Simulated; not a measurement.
# Ce3Ru3S3, PBE: a self-consistent calculation at fixed positions

Program: an electronic-structure code (development build), plane waves with its own PAW datasets. The cell is a known structure type with other elements put in, then strained and with its atoms displaced. It was generated, and needn't be a real material.

## Input

Lengths are in Å, energies in eV and positions fractional. Keys for the starting density, mixing and convergence are left out.

```yaml
crystal:
  lattice:
    - [4.045742, 6.924594, 0.002546]
    - [-3.949161, 6.868833, 0.041098]
    - [-0.020618, 0.013476, 4.286838]
  atoms:
    - { symbol: Ce, position: [0.585122, 0.416043, 0.517811] }
    - { symbol: Ce, position: [0.417049, 0.995811, 0.476159] }
    - { symbol: Ce, position: [0.993997, 0.58449, 0.498374] }
    - { symbol: Ru, position: [0.993529, 0.998583, 0.496045] }
    - { symbol: S, position: [0.241818, 0.750466, 0.003822] }
    - { symbol: S, position: [0.761664, 0.005635, 0.997798] }
    - { symbol: S, position: [0.995858, 0.234522, 0.999291] }
    - { symbol: Ru, position: [0.320804, 0.339765, 0.990356] }
    - { symbol: Ru, position: [0.666218, 0.671149, 0.997646] }
kpoints:
  mp_grid: { grid: [3, 3, 4], shift: [0.5, 0.5, 0.0] }
magnetization:
  spin_polarized: false
scf:
  occupations: { method: cold, width: 0.1753 }
  lower_state_search: "off"
hamiltonian:
  pseudopotentials: { kind: paw }
  xc: pbe
basis:
  ecutwfc: 420
```

## Result

- Free energy: -40069.2163 eV per cell, -4452.1351 eV per atom (its zero depends on the PAW datasets)
- Energy extrapolated to zero smearing: -40069.1816 eV per cell
- Valence electrons: 102
- k-points at the start of the run: 19
- Spin: not polarised

Electrons near each atom are the smooth valence density's integral over a sphere (radii in Å: Ce 1.40, Ru 1.40, S 1.32). The spheres may overlap, only waves up to 11 Å⁻¹ are summed, and the values aren't ionic charges.

| Atom | Electrons |
|---|---|
| Ce 1 | 9.19 |
| Ce 2 | 9.20 |
| Ce 3 | 9.21 |
| Ru 4 | 14.67 |
| S 5 | 5.03 |
| S 6 | 5.04 |
| S 7 | 5.03 |
| Ru 8 | 14.80 |
| Ru 9 | 14.83 |

Long-wave Fourier components of the smooth valence density, as its integral over the cell times exp(-iG·r), in electrons:

| h k l | d, Å | Re | Im |
|---|---|---|---|
| 1 0 0 | 6.959 | -0.38 | 0.64 |
| 1 1 0 | 6.896 | -1.67 | 0.35 |
| 0 1 0 | 6.875 | -1.60 | 0.77 |
| 0 0 1 | 4.287 | 3.25 | 0.27 |
| 2 1 0 | 4.010 | 24.5 | 7.72 |
| 1 -1 0 | 3.997 | 24.2 | -3.13 |
| 1 2 0 | 3.961 | 24.5 | -5.93 |
| 1 0 -1 | 3.658 | -13.2 | -0.59 |
| 0 1 1 | 3.656 | -13.5 | -2.11 |
| 1 1 1 | 3.651 | -15.4 | 0.49 |
| 1 0 1 | 3.641 | -14.1 | -1.61 |
| 1 1 -1 | 3.630 | -13.6 | -0.89 |
| 0 1 -1 | 3.619 | -15.4 | 2.12 |
| 2 0 0 | 3.479 | 6.55 | 0.54 |

This state isn't known to be the ground state.
